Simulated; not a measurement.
# Co2Bi2, PBE: a self-consistent calculation at fixed positions

Program: an electronic-structure code (development build), plane waves with its own PAW datasets. The cell is a known structure type with other elements put in, then strained and with its atoms displaced. It was generated, and needn't be a real material.

## Input

Lengths are in Å, energies in eV and positions fractional. Keys for the starting density, mixing and convergence are left out.

```yaml
crystal:
  lattice:
    - [3.968868, -0.000222, 0.000624]
    - [-1.984626, 3.436257, -0.000226]
    - [0.000863, 0.000138, 5.487511]
  atoms:
    - { symbol: Co, position: [0.028767, 0.044317, 0.991599], spin: 3, spin_axis: [0.4473, 0.0, 0.89438] }
    - { symbol: Co, position: [0.011526, 0.004989, 0.525416], spin: 3, spin_axis: [0.44713, -5.0e-05, -0.89447] }
    - { symbol: Bi, position: [0.316429, 0.627552, 0.246586] }
    - { symbol: Bi, position: [0.673789, 0.341014, 0.751429] }
kpoints:
  mp_grid: { grid: [5, 5, 4], shift: [0.0, 0.0, 0.0] }
magnetization:
  noncollinear: true
  spin_orbit: false
scf:
  occupations: { method: fermi_dirac }
hamiltonian:
  pseudopotentials: { kind: paw }
  xc: pbe
basis:
  ecutwfc: 420
```

## Result

- Free energy: -35044.1804 eV per cell, -8761.0451 eV per atom (its zero depends on the PAW datasets)
- Energy extrapolated to zero smearing: -35044.1223 eV per cell
- Valence electrons: 64
- k-points at the start of the run: 51
- Spin: spinor wavefunctions, with every site's spin moment under 0.01 μB

Electrons near each atom are the smooth valence density's integral over a sphere (radii in Å: Co 1.39, Bi 1.40). The spheres may overlap, only waves up to 11 Å⁻¹ are summed, and the values aren't ionic charges.

| Atom | Electrons |
|---|---|
| Co 1 | 16.86 |
| Co 2 | 16.79 |
| Bi 3 | 12.95 |
| Bi 4 | 13.08 |

Long-wave Fourier components of the smooth valence density, as its integral over the cell times exp(-iG·r), in electrons:

| h k l | d, Å | Re | Im |
|---|---|---|---|
| 0 0 1 | 5.487 | 0.54 | 3.28 |
| 1 -1 0 | 3.437 | 19.0 | 1.31 |
| 1 0 0 | 3.437 | 18.9 | -3.66 |
| 0 1 0 | 3.436 | 15.3 | -5.26 |
| 1 -1 1 | 2.913 | 13.7 | 3.55 |
| 1 0 1 | 2.913 | -13.6 | 0.77 |
| 1 -1 -1 | 2.913 | -13.7 | 0.11 |
| 0 1 1 | 2.912 | 11.6 | 0.78 |
| 1 0 -1 | 2.912 | 13.3 | -3.67 |
| 0 1 -1 | 2.912 | -12.6 | -6.79 |
| 0 0 2 | 2.744 | 9.19 | -2.71 |
| 1 -1 2 | 2.145 | 24.0 | -1.79 |
| 1 0 2 | 2.144 | 23.5 | -4.50 |
| 0 1 2 | 2.144 | 25.8 | -4.55 |

This state isn't known to be the ground state.
